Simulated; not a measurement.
# O6Sr2VCo, LDA: a self-consistent calculation at fixed positions

Program: an electronic-structure code (development build), plane waves with its own PAW datasets. The cell is a known structure type with other elements put in, at an estimated volume. It was generated, and needn't be a real material.

## Input

Lengths are in Å, energies in eV and positions fractional. Keys for the starting density, mixing and convergence are left out.

```yaml
crystal:
  lattice:
    - [0.0, 3.901591, 3.901591]
    - [3.901591, 0.0, 3.901591]
    - [3.901591, 3.901591, 0.0]
  atoms:
    - { symbol: O, position: [0.7386, 0.2614, 0.2614] }
    - { symbol: O, position: [0.2614, 0.7386, 0.2614] }
    - { symbol: O, position: [0.2614, 0.7386, 0.7386] }
    - { symbol: O, position: [0.7386, 0.2614, 0.7386] }
    - { symbol: O, position: [0.2614, 0.2614, 0.7386] }
    - { symbol: O, position: [0.7386, 0.7386, 0.2614] }
    - { symbol: Sr, position: [0.25, 0.25, 0.25] }
    - { symbol: Sr, position: [0.75, 0.75, 0.75] }
    - { symbol: V, position: [0.5, 0.5, 0.5] }
    - { symbol: Co, position: [0.0, 0.0, 0.0] }
kpoints:
  mp_grid: { grid: [4, 4, 4], shift: [0.0, 0.0, 0.0] }
magnetization:
  spin_polarized: true
  magnetic_field: -37.64
scf:
  occupations: { method: fermi_dirac }
hamiltonian:
  pseudopotentials: { kind: paw }
  xc: lda
basis:
  ecutwfc: 420
```

## Result

- Free energy: -18151.7575 eV per cell, -1815.1757 eV per atom (its zero depends on the PAW datasets)
- Energy extrapolated to zero smearing: -18151.6868 eV per cell
- Valence electrons: 86
- k-points at the start of the run: 8
- Spin: collinear
- Total spin moment of the cell: about -3.4 μB

Electrons near each atom are the smooth valence density's integral over a sphere (radii in Å: O 0.95, Sr 1.40, V 1.40, Co 1.39). The spheres may overlap, only waves up to 11 Å⁻¹ are summed, and the values aren't ionic charges. The spin moments are the program's own, from other spheres that don't overlap.

| Atom | Electrons | Spin moment, μB |
|---|---|---|
| O 1 | 5.65 | -0.12 |
| O 2 | 5.65 | -0.12 |
| O 3 | 5.65 | -0.12 |
| O 4 | 5.65 | -0.12 |
| O 5 | 5.65 | -0.12 |
| O 6 | 5.65 | -0.12 |
| Sr 7 | 8.04 | 0.00 |
| Sr 8 | 8.04 | 0.00 |
| V 9 | 14.13 | 0.00 |
| Co 10 | 16.78 | -2.46 |

Long-wave Fourier components of the smooth valence density, as its integral over the cell times exp(-iG·r), in electrons:

| h k l | d, Å | Re | Im |
|---|---|---|---|
| 0 0 1 | 4.505 | 1.95 | 0.00 |
| 0 1 0 | 4.505 | 1.95 | 0.00 |
| 1 0 0 | 4.505 | 1.95 | 0.00 |
| 1 1 1 | 4.505 | 1.95 | 0.00 |
| 0 1 1 | 3.902 | 21.6 | 0.00 |
| 1 0 1 | 3.902 | 21.6 | 0.00 |
| 1 1 0 | 3.902 | 21.6 | 0.00 |
| 0 1 -1 | 2.759 | 19.5 | 0.00 |
| 1 0 -1 | 2.759 | 19.5 | 0.00 |
| 1 1 2 | 2.759 | 19.5 | 0.00 |
| 1 2 1 | 2.759 | 19.5 | 0.00 |
| 1 -1 0 | 2.759 | 19.5 | 0.00 |
| 2 1 1 | 2.759 | 19.5 | 0.00 |
| 0 1 2 | 2.353 | 4.63 | 0.00 |

This state isn't known to be the ground state.
